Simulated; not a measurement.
# Ga4Au8, PBE: a self-consistent calculation at fixed positions

Program: an electronic-structure code (development build), plane waves with its own PAW datasets. The cell is strained, with displaced atoms. It was generated, and needn't be a real material.

## Input

Lengths are in Å, energies in eV and positions fractional. Keys for the starting density, mixing and convergence are left out.

```yaml
crystal:
  lattice:
    - [3.199526, 0.001145, -0.003959]
    - [1.596539, -9.011176, -0.005532]
    - [0.008661, -0.002759, -7.006495]
  atoms:
    - { symbol: Ga, position: [0.345312, 0.412562, 0.221378] }
    - { symbol: Ga, position: [0.667267, 0.589138, 0.713381] }
    - { symbol: Au, position: [0.313468, 0.375285, 0.557102] }
    - { symbol: Au, position: [0.599704, 0.647023, 0.083721] }
    - { symbol: Au, position: [0.402931, 0.071264, 0.009007] }
    - { symbol: Au, position: [0.53482, 0.904016, 0.489921] }
    - { symbol: Ga, position: [0.142422, 0.879046, 0.172484] }
    - { symbol: Ga, position: [0.987942, 0.112676, 0.719972] }
    - { symbol: Au, position: [0.152971, 0.672559, 0.420093] }
    - { symbol: Au, position: [0.811744, 0.362594, 0.963891] }
    - { symbol: Au, position: [0.125966, 0.832901, 0.795521] }
    - { symbol: Au, position: [0.937157, 0.15642, 0.308981] }
kpoints:
  mp_grid: { grid: [6, 2, 3], shift: [0.5, 0.5, 0.5] }
magnetization:
  spin_polarized: false
scf:
  occupations: { method: fermi_dirac }
  lower_state_search: "off"
hamiltonian:
  pseudopotentials: { kind: paw }
  xc: pbe
basis:
  ecutwfc: 420
```

## Result

- Free energy: -120326.2857 eV per cell, -10027.1905 eV per atom (its zero depends on the PAW datasets)
- Energy extrapolated to zero smearing: -120326.2411 eV per cell
- Valence electrons: 204
- k-points at the start of the run: 18
- Spin: not polarised

Electrons near each atom are the smooth valence density's integral over a sphere (radii in Å: Ga 1.40, Au 1.40). The spheres may overlap, only waves up to 11 Å⁻¹ are summed, and the values aren't ionic charges.

| Atom | Electrons |
|---|---|
| Ga 1 | 12.47 |
| Ga 2 | 12.14 |
| Au 3 | 17.88 |
| Au 4 | 18.03 |
| Au 5 | 18.06 |
| Au 6 | 18.00 |
| Ga 7 | 12.50 |
| Ga 8 | 12.11 |
| Au 9 | 18.07 |
| Au 10 | 17.99 |
| Au 11 | 17.97 |
| Au 12 | 17.86 |

Long-wave Fourier components of the smooth valence density, as its integral over the cell times exp(-iG·r), in electrons:

| h k l | d, Å | Re | Im |
|---|---|---|---|
| 0 1 0 | 9.012 | 3.55 | 7.48 |
| 0 0 1 | 7.006 | 1.83 | -7.57 |
| 0 1 1 | 5.534 | -1.61 | -6.19 |
| 0 1 -1 | 5.529 | 4.93 | -8.59 |
| 0 2 0 | 4.506 | -1.71 | 4.47 |
| 0 2 1 | 3.791 | -2.04 | -3.05 |
| 0 2 -1 | 3.788 | 11.7 | -10.1 |
| 0 0 2 | 3.503 | 8.36 | -6.41 |
| 0 1 2 | 3.266 | -4.73 | 8.14 |
| 0 1 -2 | 3.264 | -6.62 | -12.0 |
| 1 0 0 | 3.151 | 0.03 | -17.4 |
| 1 1 0 | 3.150 | 22.2 | -17.9 |
| 0 3 0 | 3.004 | 8.44 | -14.8 |
| 1 0 1 | 2.876 | -13.8 | 18.9 |

This state isn't known to be the ground state.
